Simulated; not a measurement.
# ZrO4, r2SCAN: a self-consistent calculation at fixed positions

Program: an electronic-structure code (development build), plane waves with its own PAW datasets. The system is an isolated atom, molecule or cluster in a periodic box.

## Input

Lengths are in Å, energies in eV and positions fractional. Keys for the starting density, mixing and convergence are left out.

```yaml
crystal:
  lattice:
    - [10.711199, 0.0, 0.0]
    - [0.0, 11.248611, 0.0]
    - [0.0, 0.0, 11.250012]
  atoms:
    - { symbol: Zr, position: [0.549175199, 0.517077697, 0.525374141], spin: 0.2 }
    - { symbol: O, position: [0.578077077, 0.347801559, 0.600898958], spin: 0.2 }
    - { symbol: O, position: [0.617683335, 0.652198441, 0.644861377], spin: 0.2 }
    - { symbol: O, position: [0.353508171, 0.539291065, 0.498637192], spin: 0.2 }
    - { symbol: O, position: [0.646491829, 0.530541365, 0.355138623], spin: 0.2 }
kpoints:
  mp_grid: { grid: [1, 1, 1], shift: [0.0, 0.0, 0.0] }
magnetization:
  spin_polarized: true
scf:
  occupations: { method: fermi_dirac, width: 0.0178 }
hamiltonian:
  pseudopotentials: { kind: paw }
  xc: r2scan
basis:
  ecutwfc: 500
total_charge: 1
```

## Result

- Free energy: -6451.6622 eV per cell, -1290.3324 eV per atom (its zero depends on the PAW datasets)
- Energy extrapolated to zero smearing: -6451.6622 eV per cell
- Valence electrons: 35
- k-points at the start of the run: 1
- Spin: collinear
- Total spin moment of the cell: about 5.0 μB

Electrons near each atom are the smooth valence density's integral over a sphere (radii in Å: Zr 1.40, O 0.95). The spheres may overlap, only waves up to 11 Å⁻¹ are summed, and the values aren't ionic charges. The spin moments are the program's own, from other spheres that don't overlap.

| Atom | Electrons | Spin moment, μB |
|---|---|---|
| Zr 1 | 9.92 | -0.17 |
| O 2 | 5.27 | 1.06 |
| O 3 | 5.22 | 1.25 |
| O 4 | 5.26 | 1.12 |
| O 5 | 5.20 | 1.31 |

Long-wave Fourier components of the smooth valence density, as its integral over the cell times exp(-iG·r), in electrons:

| h k l | d, Å | Re | Im |
|---|---|---|---|
| 0 0 1 | 11.250 | -28.0 | 5.12 |
| 0 1 0 | 11.249 | -28.5 | 3.63 |
| 1 0 0 | 10.711 | -26.4 | 9.81 |
| 0 1 1 | 7.955 | 23.1 | -3.81 |
| 0 1 -1 | 7.955 | 23.6 | -0.55 |
| 1 0 1 | 7.758 | 19.9 | -10.8 |
| 1 0 -1 | 7.758 | 23.0 | -0.57 |
| 1 1 0 | 7.757 | 20.4 | -8.47 |
| 1 -1 0 | 7.757 | 22.4 | -4.95 |
| 1 1 1 | 6.386 | -18.4 | 6.38 |
| 1 1 -1 | 6.386 | -17.5 | 2.74 |
| 1 -1 1 | 6.386 | -17.9 | 5.57 |
| 1 -1 -1 | 6.386 | -17.4 | -0.16 |
| 0 0 2 | 5.625 | 12.9 | -7.97 |

This state isn't known to be the ground state.
